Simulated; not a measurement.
# Ru2Si2Ho, PBE: a self-consistent calculation at fixed positions

Program: an electronic-structure code (development build), plane waves with its own PAW datasets. The cell is a crystal's, with a point defect. It was generated, and needn't be a real material.

## Input

Lengths are in Å, energies in eV and positions fractional. Keys for the starting density, mixing and convergence are left out.

```yaml
crystal:
  lattice:
    - [-0.003684, 3.975653, -0.013823]
    - [3.969919, -0.003684, -0.021762]
    - [2.008199, 2.001916, -4.609063]
  atoms:
    - { symbol: Ru, position: [0.766011, 0.269183, 0.483409], spin: 2.0 }
    - { symbol: Si, position: [0.240387, 0.760385, 0.496285] }
    - { symbol: Ho, position: [0.012233, 0.001737, 0.994955], spin: -4.0 }
    - { symbol: Si, position: [0.376036, 0.372315, 0.236514] }
    - { symbol: Ru, position: [0.634409, 0.629712, 0.758141], spin: 2.0 }
kpoints:
  mp_grid: { grid: [5, 5, 4], shift: [0.0, 0.5, 0.0] }
magnetization:
  spin_polarized: true
scf:
  occupations: { method: fermi_dirac }
hamiltonian:
  pseudopotentials: { kind: paw }
  xc: pbe
basis:
  ecutwfc: 420
```

## Result

- Free energy: -24348.6063 eV per cell, -4869.7213 eV per atom (its zero depends on the PAW datasets)
- Energy extrapolated to zero smearing: -24348.5022 eV per cell
- Valence electrons: 61
- k-points at the start of the run: 51
- Spin: collinear
- Total spin moment of the cell: about -3.8 μB

Electrons near each atom are the smooth valence density's integral over a sphere (radii in Å: Ru 1.40, Si 1.40, Ho 1.40). The spheres may overlap, only waves up to 11 Å⁻¹ are summed, and the values aren't ionic charges. The spin moments are the program's own, from other spheres that don't overlap.

| Atom | Electrons | Spin moment, μB |
|---|---|---|
| Ru 1 | 15.85 | -0.04 |
| Si 2 | 4.15 | 0.00 |
| Ho 3 | 19.07 | -3.68 |
| Si 4 | 4.53 | 0.00 |
| Ru 5 | 16.02 | -0.03 |

Long-wave Fourier components of the smooth valence density, as its integral over the cell times exp(-iG·r), in electrons:

| h k l | d, Å | Re | Im |
|---|---|---|---|
| 0 0 1 | 4.591 | 2.79 | 9.54 |
| 0 1 1 | 3.658 | 5.32 | 3.67 |
| 1 0 1 | 3.658 | 4.93 | -16.2 |
| 1 0 0 | 3.639 | 7.70 | 15.6 |
| 0 1 0 | 3.629 | 4.98 | -2.69 |
| 1 -1 0 | 2.812 | 12.9 | -1.46 |
| 1 1 1 | 2.806 | 12.8 | -0.84 |
| 0 1 2 | 2.437 | 17.2 | -12.3 |
| 1 0 2 | 2.433 | 15.4 | 1.16 |
| 1 0 -1 | 2.417 | 15.4 | -3.26 |
| 0 1 -1 | 2.411 | 18.6 | 11.7 |
| 1 1 2 | 2.408 | 20.9 | 6.65 |
| 1 -1 -1 | 2.401 | 19.4 | -8.82 |
| 1 -1 1 | 2.395 | 19.8 | 7.70 |

This state isn't known to be the ground state. An open f shell has many self-consistent states, and a run often ends in a higher one.
